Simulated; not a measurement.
# K2F6Co2O, r2SCAN: a self-consistent calculation at fixed positions

Program: an electronic-structure code (development build), plane waves with its own PAW datasets. The cell is a crystal's, with a point defect. It was generated, and needn't be a real material.

## Input

Lengths are in Å, energies in eV and positions fractional. Keys for the starting density, mixing and convergence are left out.

```yaml
crystal:
  lattice:
    - [4.284928, 0.041354, -4.152492]
    - [0.000372, 4.335031, -0.040982]
    - [4.309846, -0.04061, 4.177409]
  atoms:
    - { symbol: K, position: [0.001919, 0.003212, 0.00219] }
    - { symbol: K, position: [0.498196, 0.005273, 0.502411] }
    - { symbol: F, position: [0.251047, 0.501161, 0.749195] }
    - { symbol: F, position: [0.749829, 0.50078, 0.251116] }
    - { symbol: F, position: [0.994268, 0.003028, 0.500062] }
    - { symbol: F, position: [0.496981, 0.000936, 0.997689] }
    - { symbol: F, position: [0.250371, 0.50471, 0.253087] }
    - { symbol: F, position: [0.752997, 0.500867, 0.747263] }
    - { symbol: Co, position: [0.002511, 0.502349, 0.502594] }
    - { symbol: Co, position: [0.499557, 0.499823, 0.004118] }
    - { symbol: O, position: [0.090673, 0.535358, 0.231022] }
kpoints:
  mp_grid: { grid: [3, 4, 3], shift: [0.0, 0.0, 0.5] }
magnetization:
  spin_polarized: false
scf:
  occupations: { method: cold, width: 0.0216 }
  lower_state_search: "off"
hamiltonian:
  pseudopotentials: { kind: paw }
  xc: r2scan
basis:
  ecutwfc: 500
```

## Result

- Free energy: -18763.5157 eV per cell, -1705.7742 eV per atom (its zero depends on the PAW datasets)
- Energy extrapolated to zero smearing: -18763.5157 eV per cell
- Valence electrons: 100
- k-points at the start of the run: 19
- Spin: not polarised

Electrons near each atom are the smooth valence density's integral over a sphere (radii in Å: K 1.40, F 0.96, Co 1.39, O 0.95). The spheres may overlap, only waves up to 11 Å⁻¹ are summed, and the values aren't ionic charges.

| Atom | Electrons |
|---|---|
| K 1 | 7.87 |
| K 2 | 7.82 |
| F 3 | 6.70 |
| F 4 | 6.71 |
| F 5 | 6.69 |
| F 6 | 6.69 |
| F 7 | 8.21 |
| F 8 | 6.71 |
| Co 9 | 17.03 |
| Co 10 | 16.18 |
| O 11 | 7.69 |

Long-wave Fourier components of the smooth valence density, as its integral over the cell times exp(-iG·r), in electrons:

| h k l | d, Å | Re | Im |
|---|---|---|---|
| 0 0 1 | 5.999 | 0.38 | -5.27 |
| 1 0 0 | 5.963 | 4.78 | -2.96 |
| 0 1 0 | 4.334 | -33.0 | 1.12 |
| 1 0 1 | 4.297 | -30.0 | -4.41 |
| 1 0 -1 | 4.164 | -25.3 | 3.40 |
| 0 1 -1 | 3.536 | -1.43 | -4.51 |
| 1 1 0 | 3.530 | -3.22 | 3.47 |
| 0 1 1 | 3.491 | 0.90 | 4.59 |
| 1 -1 0 | 3.483 | -4.62 | 1.23 |
| 1 1 1 | 3.052 | 26.7 | 1.71 |
| 1 -1 1 | 3.051 | 24.9 | 3.40 |
| 1 1 -1 | 3.032 | 21.0 | -2.55 |
| 0 0 2 | 2.999 | 20.0 | -2.19 |
| 2 0 0 | 2.982 | 26.3 | -3.31 |

This state isn't known to be the ground state.
